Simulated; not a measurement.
# Bi2S2Te, PBE: a self-consistent calculation at fixed positions

Program: an electronic-structure code (development build), plane waves with its own PAW datasets. The cell is a known structure type with other elements put in, then strained and with its atoms displaced. It was generated, and needn't be a real material.

## Input

Lengths are in Å, energies in eV and positions fractional. Keys for the starting density, mixing and convergence are left out.

```yaml
crystal:
  lattice:
    - [4.029312, 0.192995, 0.06836]
    - [-1.847517, 3.629425, -0.047732]
    - [-1.800222, 1.109142, 9.824429]
  atoms:
    - { symbol: Bi, position: [0.377088, 0.532282, 0.202154] }
    - { symbol: Bi, position: [0.557345, 0.398189, 0.83045] }
    - { symbol: S, position: [0.159455, 0.751493, 0.619011] }
    - { symbol: S, position: [0.801836, 0.239648, 0.375122] }
    - { symbol: Te, position: [0.010462, 0.996221, 0.002479] }
kpoints:
  mp_grid: { grid: [5, 5, 2], shift: [0.5, 0.0, 0.0] }
magnetization:
  spin_polarized: false
scf:
  occupations: { method: fermi_dirac, width: 0.0108 }
  lower_state_search: "off"
hamiltonian:
  pseudopotentials: { kind: paw }
  xc: pbe
basis:
  ecutwfc: 420
```

## Result

- Free energy: -33576.2545 eV per cell, -6715.2509 eV per atom (its zero depends on the PAW datasets)
- Energy extrapolated to zero smearing: -33576.2545 eV per cell
- Valence electrons: 58
- k-points at the start of the run: 26
- Spin: not polarised

Electrons near each atom are the smooth valence density's integral over a sphere (radii in Å: Bi 1.40, S 1.32, Te 1.40). The spheres may overlap, only waves up to 11 Å⁻¹ are summed, and the values aren't ionic charges.

| Atom | Electrons |
|---|---|
| Bi 1 | 12.68 |
| Bi 2 | 12.69 |
| S 3 | 4.93 |
| S 4 | 5.03 |
| Te 5 | 14.26 |

Long-wave Fourier components of the smooth valence density, as its integral over the cell times exp(-iG·r), in electrons:

| h k l | d, Å | Re | Im |
|---|---|---|---|
| 0 0 1 | 9.859 | 17.8 | -1.45 |
| 0 0 2 | 4.929 | -2.28 | 2.71 |
| 0 1 0 | 3.689 | -5.61 | -3.45 |
| 1 0 0 | 3.661 | -1.70 | -3.57 |
| 0 1 1 | 3.594 | 6.31 | -0.12 |
| 1 0 -1 | 3.547 | 7.35 | -0.29 |
| 1 -1 -1 | 3.368 | 2.53 | -1.51 |
| 1 -1 0 | 3.340 | 14.3 | -1.52 |
| 0 1 -1 | 3.332 | 2.18 | -3.59 |
| 1 0 1 | 3.327 | -2.07 | -2.06 |
| 0 0 3 | 3.286 | -1.07 | 4.63 |
| 0 1 2 | 3.131 | 30.4 | 0.48 |
| 1 0 -2 | 3.087 | 28.9 | 6.28 |
| 1 -1 -2 | 3.053 | -3.59 | -3.39 |

This state isn't known to be the ground state.
